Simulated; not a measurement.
# O8Mo2Cu2, r2SCAN: a self-consistent calculation at fixed positions

Program: an electronic-structure code (development build), plane waves with its own PAW datasets. The cell is strained, with displaced atoms. It was generated, and needn't be a real material.

## Input

Lengths are in Å, energies in eV and positions fractional. Keys for the starting density, mixing and convergence are left out.

```yaml
crystal:
  lattice:
    - [4.632401, -0.031211, -0.068519]
    - [-0.244318, 4.799307, 0.047707]
    - [-0.982883, 0.123008, 5.708126]
  atoms:
    - { symbol: O, position: [0.791857, 0.566981, 0.381935] }
    - { symbol: O, position: [0.218644, 0.42715, 0.616933] }
    - { symbol: Mo, position: [0.034305, 0.256014, 0.319362] }
    - { symbol: Mo, position: [0.969312, 0.749968, 0.670882] }
    - { symbol: O, position: [0.216636, 0.952941, 0.401234] }
    - { symbol: O, position: [0.778805, 0.044091, 0.602237] }
    - { symbol: Cu, position: [0.489497, 0.251978, 0.844132] }
    - { symbol: Cu, position: [0.497358, 0.761474, 0.161382] }
    - { symbol: O, position: [0.242993, 0.424566, 0.146131] }
    - { symbol: O, position: [0.753537, 0.569784, 0.855429] }
    - { symbol: O, position: [0.733981, 0.094681, 0.118758] }
    - { symbol: O, position: [0.267386, 0.90075, 0.879712] }
kpoints:
  mp_grid: { grid: [4, 4, 3], shift: [0.5, 0.0, 0.5] }
magnetization:
  spin_polarized: false
scf:
  occupations: { method: methfessel_paxton, width: 0.0165 }
  lower_state_search: "off"
hamiltonian:
  pseudopotentials: { kind: paw }
  xc: r2scan
basis:
  ecutwfc: 500
```

## Result

- Free energy: -27744.1347 eV per cell, -2312.0112 eV per atom (its zero depends on the PAW datasets)
- Energy extrapolated to zero smearing: -27744.1347 eV per cell
- Valence electrons: 114
- k-points at the start of the run: 24
- Spin: not polarised

Electrons near each atom are the smooth valence density's integral over a sphere (radii in Å: O 0.95, Mo 1.40, Cu 1.40). The spheres may overlap, only waves up to 11 Å⁻¹ are summed, and the values aren't ionic charges.

| Atom | Electrons |
|---|---|
| O 1 | 5.82 |
| O 2 | 5.82 |
| Mo 3 | 14.59 |
| Mo 4 | 14.37 |
| O 5 | 5.84 |
| O 6 | 5.84 |
| Cu 7 | 19.22 |
| Cu 8 | 19.11 |
| O 9 | 5.89 |
| O 10 | 5.79 |
| O 11 | 5.84 |
| O 12 | 5.84 |

Long-wave Fourier components of the smooth valence density, as the integral over the cell of the density times exp(-iG·r), in electrons:

| h k l | d, Å | Re | Im |
|---|---|---|---|
| 0 0 1 | 5.692 | 6.31 | -0.55 |
| 0 1 0 | 4.796 | 0.34 | -0.14 |
| 1 0 0 | 4.548 | -9.36 | -1.61 |
| 1 0 -1 | 3.919 | -26.2 | -0.22 |
| 0 1 1 | 3.722 | 7.51 | -1.63 |
| 0 1 -1 | 3.615 | -7.35 | -0.18 |
| 1 -1 0 | 3.388 | 1.79 | 0.00 |
| 1 0 1 | 3.273 | -29.5 | -0.73 |
| 1 1 0 | 3.218 | -6.54 | 0.17 |
| 1 -1 -1 | 3.135 | -42.3 | -2.07 |
| 1 1 -1 | 2.943 | 36.5 | -0.92 |
| 0 0 2 | 2.846 | -18.2 | -0.15 |
| 1 -1 1 | 2.729 | 31.1 | 2.22 |
| 1 1 1 | 2.679 | -30.7 | 0.53 |

This state isn't known to be the ground state.
